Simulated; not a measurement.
# Br4HgK2, r2SCAN: a self-consistent calculation at fixed positions

Program: an electronic-structure code (development build), plane waves with its own PAW datasets. The cell is a known structure type with other elements put in, then strained and with its atoms displaced. It was generated, and needn't be a real material.

## Input

Lengths are in Å, energies in eV and positions fractional. Keys for the starting density, mixing and convergence are left out.

```yaml
crystal:
  lattice:
    - [7.311739, 0.048271, 0.024578]
    - [0.048271, 7.2626, 0.008777]
    - [0.014294, 0.005105, 4.23234]
  atoms:
    - { symbol: Br, position: [0.24529, 0.261718, 0.004136] }
    - { symbol: Br, position: [0.786712, 0.204626, 0.953413] }
    - { symbol: Br, position: [0.763473, 0.76726, 0.016887] }
    - { symbol: Br, position: [0.209228, 0.803222, 0.009912] }
    - { symbol: Hg, position: [0.021809, 0.995223, 0.055084] }
    - { symbol: K, position: [0.476165, 0.017042, 0.527291] }
    - { symbol: K, position: [0.970627, 0.467713, 0.453308] }
kpoints:
  mp_grid: { grid: [3, 3, 4], shift: [0.0, 0.5, 0.0] }
magnetization:
  spin_polarized: false
scf:
  occupations: { method: fermi_dirac }
  lower_state_search: "off"
hamiltonian:
  pseudopotentials: { kind: paw }
  xc: r2scan
basis:
  ecutwfc: 500
```

## Result

- Free energy: -28087.9918 eV per cell, -4012.5703 eV per atom (its zero depends on the PAW datasets)
- Energy extrapolated to zero smearing: -28087.9918 eV per cell
- Valence electrons: 66
- k-points at the start of the run: 19
- Spin: not polarised

Electrons near each atom are the smooth valence density's integral over a sphere (radii in Å: Br 1.40, Hg 1.40, K 1.40). The spheres may overlap, only waves up to 11 Å⁻¹ are summed, and the values aren't ionic charges.

| Atom | Electrons |
|---|---|
| Br 1 | 6.24 |
| Br 2 | 6.33 |
| Br 3 | 6.24 |
| Br 4 | 7.17 |
| Hg 5 | 19.45 |
| K 6 | 7.83 |
| K 7 | 7.84 |

Long-wave Fourier components of the smooth valence density, as its integral over the cell times exp(-iG·r), in electrons:

| h k l | d, Å | Re | Im |
|---|---|---|---|
| 1 0 0 | 7.311 | 21.5 | -2.14 |
| 0 1 0 | 7.262 | 22.1 | -1.97 |
| 1 1 0 | 5.187 | 2.84 | -3.64 |
| 1 -1 0 | 5.119 | 4.36 | -4.06 |
| 0 0 1 | 4.232 | 20.3 | -5.61 |
| 1 0 1 | 3.674 | 14.6 | -9.48 |
| 0 1 1 | 3.660 | 17.2 | 0.24 |
| 2 0 0 | 3.656 | 10.1 | 0.27 |
| 0 1 -1 | 3.653 | 14.1 | 4.17 |
| 1 0 -1 | 3.652 | 17.0 | 5.12 |
| 0 2 0 | 3.631 | 11.3 | 3.67 |
| 1 1 1 | 3.289 | 21.5 | -1.26 |
| 2 1 0 | 3.283 | 14.0 | -5.01 |
| 1 2 0 | 3.269 | 14.1 | 2.39 |

This state isn't known to be the ground state.
